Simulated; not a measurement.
# NbCrF6, PBEsol: a self-consistent calculation at fixed positions

Program: an electronic-structure code (development build), plane waves with its own PAW datasets. The cell is strained, with displaced atoms. It was generated, and needn't be a real material.

## Input

Lengths are in Å, energies in eV and positions fractional. Keys for the starting density, mixing and convergence are left out.

```yaml
crystal:
  lattice:
    - [0.010069, 5.511555, 0.008594]
    - [5.451034, 0.010069, 0.006953]
    - [2.725247, 2.754256, -4.167125]
  atoms:
    - { symbol: Nb, position: [0.001309, 0.982811, 0.017709] }
    - { symbol: Cr, position: [0.515771, 0.52826, 0.99558] }
    - { symbol: F, position: [0.268912, 0.245156, 0.987941] }
    - { symbol: F, position: [0.240022, 0.727341, 0.006485] }
    - { symbol: F, position: [0.786373, 0.743504, 0.973363] }
    - { symbol: F, position: [0.755428, 0.23108, 0.011203] }
    - { symbol: F, position: [0.241764, 0.230886, 0.565859] }
    - { symbol: F, position: [0.789852, 0.812704, 0.426229] }
kpoints:
  mp_grid: { grid: [4, 4, 4], shift: [0.0, 0.0, 0.5] }
magnetization:
  spin_polarized: false
scf:
  occupations: { method: fermi_dirac, width: 0.0207 }
  lower_state_search: "off"
hamiltonian:
  pseudopotentials: { kind: paw }
  xc: pbesol
basis:
  ecutwfc: 420
```

## Result

- Free energy: -12648.2594 eV per cell, -1581.0324 eV per atom (its zero depends on the PAW datasets)
- Energy extrapolated to zero smearing: -12648.2476 eV per cell
- Valence electrons: 69
- k-points at the start of the run: 32
- Spin: not polarised

Electrons near each atom are the smooth valence density's integral over a sphere (radii in Å: Nb 1.40, Cr 1.40, F 0.96). The spheres may overlap, only waves up to 11 Å⁻¹ are summed, and the values aren't ionic charges.

| Atom | Electrons |
|---|---|
| Nb 1 | 12.94 |
| Cr 2 | 13.77 |
| F 3 | 6.75 |
| F 4 | 6.80 |
| F 5 | 6.80 |
| F 6 | 6.76 |
| F 7 | 6.75 |
| F 8 | 6.86 |

Long-wave Fourier components of the smooth valence density, as its integral over the cell times exp(-iG·r), in electrons:

| h k l | d, Å | Re | Im |
|---|---|---|---|
| 1 0 0 | 4.606 | 1.10 | 0.67 |
| 1 0 1 | 4.593 | 2.32 | -0.53 |
| 0 1 0 | 4.570 | 0.96 | 2.39 |
| 0 1 1 | 4.559 | -0.71 | 1.29 |
| 0 0 1 | 4.175 | 33.1 | -0.09 |
| 1 1 1 | 3.883 | 30.4 | -4.00 |
| 1 -1 0 | 3.869 | 30.7 | -0.78 |
| 1 1 0 | 2.849 | 5.54 | 3.40 |
| 1 -1 -1 | 2.838 | 4.74 | -2.46 |
| 1 1 2 | 2.837 | 5.83 | -1.78 |
| 1 -1 1 | 2.837 | 6.24 | -0.12 |
| 2 0 1 | 2.756 | 4.49 | -1.46 |
| 0 2 1 | 2.725 | 4.02 | -8.84 |
| 1 0 -1 | 2.488 | -6.94 | 2.06 |

This state isn't known to be the ground state.
